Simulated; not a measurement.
# Se8Re4, a composed functional: a self-consistent calculation at fixed positions

Program: an electronic-structure code (development build), plane waves with its own PAW datasets. The cell matches entry 1539529 of the Crystallography Open Database, at 0.971 times its volume per atom.

## Input

Lengths are in Å, energies in eV and positions fractional. Keys for the starting density, mixing and convergence are left out.

```yaml
crystal:
  lattice:
    - [6.661204, 0.0, 0.0]
    - [-1.685392, 6.320846, 0.0]
    - [-0.211316, -3.387458, 5.72293]
  atoms:
    - { symbol: Se, position: [0.7089, 0.4893, 0.1221] }
    - { symbol: Se, position: [0.2911, 0.5107, 0.8779] }
    - { symbol: Se, position: [0.2228, 0.4875, 0.36] }
    - { symbol: Se, position: [0.7772, 0.5125, 0.64] }
    - { symbol: Re, position: [0.4937, 0.3038, 0.302] }
    - { symbol: Re, position: [0.5063, 0.6962, 0.698] }
    - { symbol: Se, position: [0.222, 0.983, 0.362] }
    - { symbol: Se, position: [0.778, 0.017, 0.638] }
    - { symbol: Re, position: [0.4943, 0.7474, 0.3027] }
    - { symbol: Re, position: [0.5057, 0.2526, 0.6973] }
    - { symbol: Se, position: [0.7089, 0.9893, 0.1221] }
    - { symbol: Se, position: [0.2911, 0.0107, 0.8779] }
kpoints:
  mp_grid: { grid: [3, 4, 3], shift: [0.5, 0.5, 0.5] }
magnetization:
  spin_polarized: false
scf:
  occupations: { method: cold, width: 0.1248 }
  lower_state_search: "off"
hamiltonian:
  pseudopotentials: { kind: paw }
  xc: { exchange: { rpbe: 0.28, b88: 0.72 }, correlation: vwn5 }
total_charge: 1
basis:
  ecutwfc: 420
```

## Result

- Free energy: -88101.0472 eV per cell, -7341.7539 eV per atom (its zero depends on the PAW datasets)
- Energy extrapolated to zero smearing: -88101.0449 eV per cell
- Valence electrons: 187
- k-points at the start of the run: 18
- Spin: not polarised

Electrons near each atom are the smooth valence density's integral over a sphere (radii in Å: Se 1.40, Re 1.40). The spheres may overlap, only waves up to 11 Å⁻¹ are summed, and the values aren't ionic charges.

| Atom | Electrons |
|---|---|
| Se 1 | 15.39 |
| Se 2 | 15.39 |
| Se 3 | 15.48 |
| Se 4 | 15.48 |
| Re 5 | 14.04 |
| Re 6 | 14.04 |
| Se 7 | 15.16 |
| Se 8 | 15.16 |
| Re 9 | 13.96 |
| Re 10 | 13.96 |
| Se 11 | 15.12 |
| Se 12 | 15.12 |

Long-wave Fourier components of the smooth valence density, as its integral over the cell times exp(-iG·r), in electrons:

| h k l | d, Å | Re | Im |
|---|---|---|---|
| 1 0 0 | 6.325 | -56.2 | 0.00 |
| 0 0 1 | 5.723 | -11.7 | 0.00 |
| 0 1 -1 | 5.625 | 0.72 | 0.00 |
| 0 1 0 | 5.439 | -8.56 | 0.00 |
| 1 -1 0 | 4.960 | 7.69 | 0.00 |
| 1 0 -1 | 4.698 | 5.13 | 0.00 |
| 1 -1 1 | 4.533 | -0.52 | 0.00 |
| 1 1 -1 | 3.937 | -2.47 | 0.00 |
| 1 0 1 | 3.900 | -6.84 | 0.00 |
| 1 1 0 | 3.605 | 7.59 | 0.00 |
| 0 1 -2 | 3.325 | 7.02 | 0.00 |
| 1 -1 -1 | 3.267 | -3.10 | 0.00 |
| 0 1 1 | 3.210 | 3.31 | 0.00 |
| 2 -1 0 | 3.203 | -6.35 | 0.00 |

This state isn't known to be the ground state.
